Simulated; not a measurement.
# Mo6Ge2, PBE with spin-orbit coupling: a self-consistent calculation at fixed positions

Program: an electronic-structure code (development build), plane waves with its own PAW datasets. The cell is a known structure type with other elements put in, at an estimated volume. It was generated, and needn't be a real material.

## Input

Lengths are in Å, energies in eV and positions fractional. Keys for the starting density, mixing and convergence are left out.

```yaml
crystal:
  lattice:
    - [4.90594, 0.0, 0.0]
    - [0.0, 4.90594, 0.0]
    - [0.0, 0.0, 4.90594]
  atoms:
    - { symbol: Mo, position: [0.25, 0.0, 0.5] }
    - { symbol: Mo, position: [0.5, 0.75, 0.0] }
    - { symbol: Mo, position: [0.75, 0.0, 0.5] }
    - { symbol: Mo, position: [0.5, 0.25, 0.0] }
    - { symbol: Mo, position: [0.0, 0.5, 0.75] }
    - { symbol: Mo, position: [0.0, 0.5, 0.25] }
    - { symbol: Ge, position: [0.0, 0.0, 0.0] }
    - { symbol: Ge, position: [0.5, 0.5, 0.5] }
kpoints:
  mp_grid: { grid: [4, 4, 4], shift: [0.5, 0.5, 0.5] }
magnetization:
  noncollinear: true
  spin_orbit: true
scf:
  occupations: { method: fermi_dirac }
hamiltonian:
  pseudopotentials: { kind: paw_fr }
  xc: pbe
basis:
  ecutwfc: 420
```

## Result

- Free energy: -38334.5916 eV per cell, -4791.8240 eV per atom (its zero depends on the PAW datasets)
- Energy extrapolated to zero smearing: -38334.5391 eV per cell
- Valence electrons: 112
- k-points at the start of the run: 4
- Spin: spinor wavefunctions, with every site's spin moment under 0.01 μB

Electrons near each atom are the smooth valence density's integral over a sphere (radii in Å: Mo 1.40, Ge 1.40). The spheres may overlap, only waves up to 11 Å⁻¹ are summed, and the values aren't ionic charges.

| Atom | Electrons |
|---|---|
| Mo 1 | 13.04 |
| Mo 2 | 13.04 |
| Mo 3 | 13.04 |
| Mo 4 | 13.04 |
| Mo 5 | 13.04 |
| Mo 6 | 13.04 |
| Ge 7 | 13.40 |
| Ge 8 | 13.40 |

Long-wave Fourier components of the smooth valence density, as its integral over the cell times exp(-iG·r), in electrons:

| h k l | d, Å | Re | Im |
|---|---|---|---|
| 0 1 1 | 3.469 | 3.12 | 0.00 |
| 0 1 -1 | 3.469 | 3.12 | 0.00 |
| 1 0 1 | 3.469 | 3.12 | 0.00 |
| 1 0 -1 | 3.469 | 3.12 | 0.00 |
| 1 1 0 | 3.469 | 3.12 | 0.00 |
| 1 -1 0 | 3.469 | 3.12 | 0.00 |
| 0 0 2 | 2.453 | 29.2 | 0.00 |
| 0 2 0 | 2.453 | 29.2 | 0.00 |
| 2 0 0 | 2.453 | 29.2 | 0.00 |
| 0 1 2 | 2.194 | 20.3 | 0.00 |
| 0 1 -2 | 2.194 | 20.3 | 0.00 |
| 0 2 1 | 2.194 | -20.3 | 0.00 |
| 0 2 -1 | 2.194 | -20.3 | 0.00 |
| 1 0 2 | 2.194 | -20.3 | 0.00 |

This state isn't known to be the ground state.
